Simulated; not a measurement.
# NbCrF6, PBE: a self-consistent calculation at fixed positions

Program: an electronic-structure code (development build), plane waves with its own PAW datasets. The cell matches entry 4030623 of the Crystallography Open Database, at 0.993 times its volume per atom.

## Input

Lengths are in Å, energies in eV and positions fractional. Keys for the starting density, mixing and convergence are left out.

```yaml
crystal:
  lattice:
    - [0.0, 5.52688, 0.0]
    - [5.52688, 0.0, 0.0]
    - [2.76344, 2.76344, -4.216339]
  atoms:
    - { symbol: Nb, position: [0.0, 0.0, 0.0] }
    - { symbol: Cr, position: [0.5, 0.5, 0.0] }
    - { symbol: F, position: [0.244, 0.244, 0.0] }
    - { symbol: F, position: [0.244, 0.756, 0.0] }
    - { symbol: F, position: [0.756, 0.756, 0.0] }
    - { symbol: F, position: [0.756, 0.244, 0.0] }
    - { symbol: F, position: [0.216, 0.216, 0.568] }
    - { symbol: F, position: [0.784, 0.784, 0.432] }
kpoints:
  mp_grid: { grid: [4, 4, 4], shift: [0.0, 0.0, 0.0] }
magnetization:
  spin_polarized: false
scf:
  occupations: { method: fermi_dirac }
  lower_state_search: "off"
hamiltonian:
  pseudopotentials: { kind: paw }
  xc: pbe
basis:
  ecutwfc: 420
```

## Result

- Free energy: -12782.3432 eV per cell, -1597.7929 eV per atom (its zero depends on the PAW datasets)
- Energy extrapolated to zero smearing: -12782.2252 eV per cell
- Valence electrons: 69
- k-points at the start of the run: 13
- Spin: not polarised

Electrons near each atom are the smooth valence density's integral over a sphere (radii in Å: Nb 1.40, Cr 1.40, F 0.96). The spheres may overlap, only waves up to 11 Å⁻¹ are summed, and the values aren't ionic charges.

| Atom | Electrons |
|---|---|
| Nb 1 | 12.84 |
| Cr 2 | 13.36 |
| F 3 | 6.79 |
| F 4 | 6.79 |
| F 5 | 6.79 |
| F 6 | 6.79 |
| F 7 | 6.79 |
| F 8 | 6.79 |

Long-wave Fourier components of the smooth valence density, as its integral over the cell times exp(-iG·r), in electrons:

| h k l | d, Å | Re | Im |
|---|---|---|---|
| 0 1 0 | 4.622 | 1.50 | 0.00 |
| 0 1 1 | 4.622 | 1.50 | 0.00 |
| 1 0 0 | 4.622 | 1.50 | 0.00 |
| 1 0 1 | 4.622 | 1.50 | 0.00 |
| 0 0 1 | 4.216 | 33.3 | 0.00 |
| 1 1 1 | 3.908 | 31.2 | 0.00 |
| 1 -1 0 | 3.908 | 31.2 | 0.00 |
| 1 1 0 | 2.866 | 5.80 | 0.00 |
| 1 1 2 | 2.866 | 5.80 | 0.00 |
| 1 -1 1 | 2.866 | 5.80 | 0.00 |
| 1 -1 -1 | 2.866 | 5.80 | 0.00 |
| 0 2 1 | 2.763 | 4.59 | 0.00 |
| 2 0 1 | 2.763 | 4.59 | 0.00 |
| 0 1 2 | 2.506 | -8.01 | 0.00 |

This state isn't known to be the ground state.
